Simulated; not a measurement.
# Ag4Hg2Se4, a composed functional: a self-consistent calculation at fixed positions

Program: an electronic-structure code (development build), plane waves with its own PAW datasets. The cell is a known structure type with other elements put in, then strained and with its atoms displaced. It was generated, and needn't be a real material.

## Input

Lengths are in Å, energies in eV and positions fractional. Keys for the starting density, mixing and convergence are left out.

```yaml
crystal:
  lattice:
    - [4.05338, 0.004353, 0.046254]
    - [0.008626, 8.351093, -0.046477]
    - [-1.872015, -0.038605, 6.775659]
  atoms:
    - { symbol: Ag, position: [0.630025, 0.157118, 0.411443] }
    - { symbol: Ag, position: [0.370823, 0.651522, 0.103758] }
    - { symbol: Ag, position: [0.376054, 0.838162, 0.586323] }
    - { symbol: Ag, position: [0.63989, 0.342074, 0.907031] }
    - { symbol: Hg, position: [0.014788, 0.005712, 0.005507] }
    - { symbol: Hg, position: [0.997057, 0.506112, 0.501156] }
    - { symbol: Se, position: [0.206415, 0.371364, 0.229749] }
    - { symbol: Se, position: [0.772275, 0.868891, 0.270527] }
    - { symbol: Se, position: [0.778819, 0.62458, 0.751513] }
    - { symbol: Se, position: [0.175641, 0.135085, 0.730356] }
kpoints:
  mp_grid: { grid: [5, 2, 3], shift: [0.5, 0.5, 0.5] }
magnetization:
  spin_polarized: false
scf:
  occupations: { method: cold, width: 0.0166 }
  lower_state_search: "off"
hamiltonian:
  pseudopotentials: { kind: paw }
  xc: { exchange: rpbe, correlation: pbe }
basis:
  ecutwfc: 420
```

## Result

- Free energy: -79951.3894 eV per cell, -7995.1389 eV per atom (its zero depends on the PAW datasets)
- Energy extrapolated to zero smearing: -79951.3894 eV per cell
- Valence electrons: 180
- k-points at the start of the run: 15
- Spin: not polarised

Electrons near each atom are the smooth valence density's integral over a sphere (radii in Å: Ag 1.40, Hg 1.40, Se 1.40). The spheres may overlap, only waves up to 11 Å⁻¹ are summed, and the values aren't ionic charges.

| Atom | Electrons |
|---|---|
| Ag 1 | 17.99 |
| Ag 2 | 17.98 |
| Ag 3 | 17.96 |
| Ag 4 | 17.96 |
| Hg 5 | 18.60 |
| Hg 6 | 18.66 |
| Se 7 | 15.05 |
| Se 8 | 15.03 |
| Se 9 | 15.15 |
| Se 10 | 15.05 |

Long-wave Fourier components of the smooth valence density, as its integral over the cell times exp(-iG·r), in electrons:

| h k l | d, Å | Re | Im |
|---|---|---|---|
| 0 1 0 | 8.351 | -1.79 | -0.60 |
| 0 0 1 | 6.796 | -3.03 | -1.52 |
| 0 1 -1 | 5.300 | -2.02 | -2.86 |
| 0 1 1 | 5.243 | 1.81 | -4.40 |
| 0 2 0 | 4.175 | 3.77 | -3.05 |
| 1 0 0 | 3.919 | 2.62 | 1.46 |
| 1 0 -1 | 3.847 | 3.76 | -5.78 |
| 0 2 -1 | 3.575 | -17.2 | 2.83 |
| 1 -1 0 | 3.549 | -0.08 | 3.93 |
| 1 1 0 | 3.547 | 1.75 | -4.96 |
| 0 2 1 | 3.540 | 21.0 | 0.78 |
| 1 1 -1 | 3.501 | 0.50 | -3.66 |
| 1 -1 -1 | 3.487 | 1.34 | -1.83 |
| 0 0 2 | 3.398 | 2.93 | -4.19 |

This state isn't known to be the ground state.
